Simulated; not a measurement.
# Se2Pd2O5F, a composed functional: a self-consistent calculation at fixed positions

Program: an electronic-structure code (development build), plane waves with its own PAW datasets. The cell is a crystal's, with a point defect. It was generated, and needn't be a real material.

## Input

Lengths are in Å, energies in eV and positions fractional. Keys for the starting density, mixing and convergence are left out.

```yaml
crystal:
  lattice:
    - [3.934175, 0.010868, -0.010777]
    - [0.017935, 6.449998, 0.128121]
    - [-0.706753, 0.119225, 6.207635]
  atoms:
    - { symbol: Se, position: [0.545647, 0.251511, 0.323229] }
    - { symbol: Se, position: [0.443041, 0.740755, 0.682832] }
    - { symbol: Pd, position: [0.019203, 0.005526, 0.000257] }
    - { symbol: Pd, position: [0.972522, 0.499721, 0.995585] }
    - { symbol: O, position: [0.312071, 0.047088, 0.296558] }
    - { symbol: O, position: [0.696018, 0.520486, 0.715822] }
    - { symbol: O, position: [0.680469, 0.955953, 0.715129] }
    - { symbol: F, position: [0.306067, 0.453898, 0.272] }
    - { symbol: O, position: [0.672656, 0.263674, 0.065243] }
    - { symbol: O, position: [0.28056, 0.758477, 0.921325] }
kpoints:
  mp_grid: { grid: [5, 3, 3], shift: [0.5, 0.0, 0.0] }
magnetization:
  spin_polarized: false
scf:
  occupations: { method: fermi_dirac }
  lower_state_search: "off"
hamiltonian:
  pseudopotentials: { kind: paw }
  xc: { exchange: { b88: 0.19, rpbe: 0.81 }, correlation: pbe }
basis:
  ecutwfc: 420
```

## Result

- Free energy: -28561.7850 eV per cell, -2856.1785 eV per atom (its zero depends on the PAW datasets)
- Energy extrapolated to zero smearing: -28561.7075 eV per cell
- Valence electrons: 105
- k-points at the start of the run: 23
- Spin: not polarised

Electrons near each atom are the smooth valence density's integral over a sphere (radii in Å: Se 1.40, Pd 1.40, O 0.95, F 0.96). The spheres may overlap, only waves up to 11 Å⁻¹ are summed, and the values aren't ionic charges.

| Atom | Electrons |
|---|---|
| Se 1 | 17.43 |
| Se 2 | 16.82 |
| Pd 3 | 17.31 |
| Pd 4 | 17.57 |
| O 5 | 5.82 |
| O 6 | 5.75 |
| O 7 | 5.74 |
| F 8 | 6.92 |
| O 9 | 5.75 |
| O 10 | 5.81 |

Long-wave Fourier components of the smooth valence density, as its integral over the cell times exp(-iG·r), in electrons:

| h k l | d, Å | Re | Im |
|---|---|---|---|
| 0 1 0 | 6.446 | -2.12 | -1.80 |
| 0 0 1 | 6.202 | 25.1 | 0.34 |
| 0 1 1 | 4.560 | -33.6 | 0.08 |
| 0 1 -1 | 4.384 | 32.3 | -0.24 |
| 1 0 0 | 3.908 | -7.19 | -1.47 |
| 1 0 -1 | 3.494 | 41.2 | -0.27 |
| 1 1 0 | 3.357 | 12.1 | -2.03 |
| 1 -1 0 | 3.327 | -10.6 | -4.93 |
| 0 2 0 | 3.223 | 10.1 | 1.10 |
| 1 0 1 | 3.146 | 24.1 | 1.58 |
| 0 0 2 | 3.101 | -1.33 | 1.66 |
| 1 -1 -1 | 3.089 | 15.4 | -0.99 |
| 1 1 -1 | 3.055 | -16.9 | -4.93 |
| 0 2 1 | 2.907 | 21.2 | 0.53 |

This state isn't known to be the ground state.
